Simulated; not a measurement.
# Er2S2, PBE: a self-consistent calculation at fixed positions

Program: an electronic-structure code (development build), plane waves with its own PAW datasets. The cell is strained, with displaced atoms. It was generated, and needn't be a real material.

## Input

Lengths are in Å, energies in eV and positions fractional. Keys for the starting density, mixing and convergence are left out.

```yaml
crystal:
  lattice:
    - [-2.785273, 5.696694, 2.823761]
    - [2.79877, -0.033868, 2.904995]
    - [2.709713, 2.782973, 0.055188]
  atoms:
    - { symbol: Er, position: [0.968366, 0.957355, 0.028739] }
    - { symbol: Er, position: [0.514273, 0.529415, 0.000109] }
    - { symbol: S, position: [0.243565, 0.688428, 0.61701] }
    - { symbol: S, position: [0.746114, 0.218913, 0.510968] }
kpoints:
  mp_grid: { grid: [3, 5, 6], shift: [0.5, 0.5, 0.5] }
magnetization:
  spin_polarized: false
scf:
  occupations: { method: fermi_dirac }
  lower_state_search: "off"
hamiltonian:
  pseudopotentials: { kind: paw }
  xc: pbe
basis:
  ecutwfc: 420
```

## Result

- Free energy: -25984.5679 eV per cell, -6496.1420 eV per atom (its zero depends on the PAW datasets)
- Energy extrapolated to zero smearing: -25984.0360 eV per cell
- Valence electrons: 56
- k-points at the start of the run: 45
- Spin: not polarised

Electrons near each atom are the smooth valence density's integral over a sphere (radii in Å: Er 1.40, S 1.32). The spheres may overlap, only waves up to 11 Å⁻¹ are summed, and the values aren't ionic charges.

| Atom | Electrons |
|---|---|
| Er 1 | 20.08 |
| Er 2 | 20.08 |
| S 3 | 5.41 |
| S 4 | 5.54 |

Long-wave Fourier components of the smooth valence density, as its integral over the cell times exp(-iG·r), in electrons:

| h k l | d, Å | Re | Im |
|---|---|---|---|
| 1 0 0 | 6.488 | -0.23 | 5.64 |
| 0 1 0 | 3.466 | -0.91 | 6.97 |
| 1 0 1 | 3.357 | 2.00 | 0.95 |
| 0 1 1 | 3.340 | -1.31 | 4.38 |
| 1 -1 0 | 3.308 | 24.8 | 2.03 |
| 1 1 1 | 3.253 | 23.5 | 0.64 |
| 2 0 0 | 3.244 | 23.1 | 2.81 |
| 0 0 1 | 3.169 | 24.9 | -0.52 |
| 1 1 0 | 2.856 | 30.8 | 4.09 |
| 2 0 1 | 2.823 | 31.8 | -1.01 |
| 1 -1 -1 | 2.749 | 31.7 | 3.47 |
| 2 1 1 | 2.610 | 0.26 | 10.9 |
| 2 -1 0 | 2.608 | 0.18 | 1.57 |
| 1 0 -1 | 2.517 | -1.98 | 5.40 |

This state isn't known to be the ground state.
